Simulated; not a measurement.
# Cu2Ga2S4, PBE: a self-consistent calculation at fixed positions

Program: an electronic-structure code (development build), plane waves with its own PAW datasets. The cell is strained, with displaced atoms. It was generated, and needn't be a real material.

## Input

Lengths are in Å, energies in eV and positions fractional. Keys for the starting density, mixing and convergence are left out.

```yaml
crystal:
  lattice:
    - [-0.042638, 5.554705, 0.040202]
    - [5.518471, -0.042638, 0.118764]
    - [2.621616, 2.716665, -5.291445]
  atoms:
    - { symbol: Cu, position: [0.964351, 0.954502, 0.055237] }
    - { symbol: Cu, position: [0.825066, 0.288291, 0.485863] }
    - { symbol: Ga, position: [0.496687, 0.514717, 0.019173] }
    - { symbol: Ga, position: [0.282836, 0.786225, 0.468228] }
    - { symbol: S, position: [0.445183, 0.419866, 0.717297] }
    - { symbol: S, position: [0.635801, 0.077998, 0.227135] }
    - { symbol: S, position: [0.890177, 0.835403, 0.730817] }
    - { symbol: S, position: [0.177376, 0.664573, 0.23389] }
kpoints:
  mp_grid: { grid: [4, 4, 4], shift: [0.5, 0.5, 0.0] }
magnetization:
  spin_polarized: false
scf:
  occupations: { method: fermi_dirac }
  lower_state_search: "off"
hamiltonian:
  pseudopotentials: { kind: paw }
  xc: pbe
basis:
  ecutwfc: 420
```

## Result

- Free energy: -24426.9619 eV per cell, -3053.3702 eV per atom (its zero depends on the PAW datasets)
- Energy extrapolated to zero smearing: -24426.9613 eV per cell
- Valence electrons: 88
- k-points at the start of the run: 32
- Spin: not polarised

Electrons near each atom are the smooth valence density's integral over a sphere (radii in Å: Cu 1.40, Ga 1.40, S 1.32). The spheres may overlap, only waves up to 11 Å⁻¹ are summed, and the values aren't ionic charges.

| Atom | Electrons |
|---|---|
| Cu 1 | 18.75 |
| Cu 2 | 18.36 |
| Ga 3 | 12.20 |
| Ga 4 | 12.58 |
| S 5 | 5.31 |
| S 6 | 5.70 |
| S 7 | 5.39 |
| S 8 | 5.64 |

Long-wave Fourier components of the smooth valence density, as the integral over the cell of the density times exp(-iG·r), in electrons:

| h k l | d, Å | Re | Im |
|---|---|---|---|
| 0 0 1 | 5.367 | -1.24 | -10.9 |
| 0 1 0 | 4.993 | 3.85 | 3.38 |
| 1 0 0 | 4.963 | 9.30 | 8.71 |
| 1 0 1 | 4.902 | -2.04 | -5.52 |
| 0 1 1 | 4.821 | 9.38 | 3.92 |
| 1 -1 0 | 3.944 | 0.31 | 3.43 |
| 1 1 1 | 3.882 | 2.81 | 12.9 |
| 1 -1 1 | 3.209 | 48.1 | 5.54 |
| 1 1 0 | 3.209 | 44.5 | 3.37 |
| 1 -1 -1 | 3.148 | 42.2 | -10.6 |
| 1 1 2 | 3.086 | 45.5 | -23.5 |
| 0 1 -1 | 3.063 | 4.22 | 16.1 |
| 1 0 -1 | 3.029 | 0.44 | 2.33 |
| 1 0 2 | 2.987 | 11.1 | 0.87 |

This state isn't known to be the ground state.
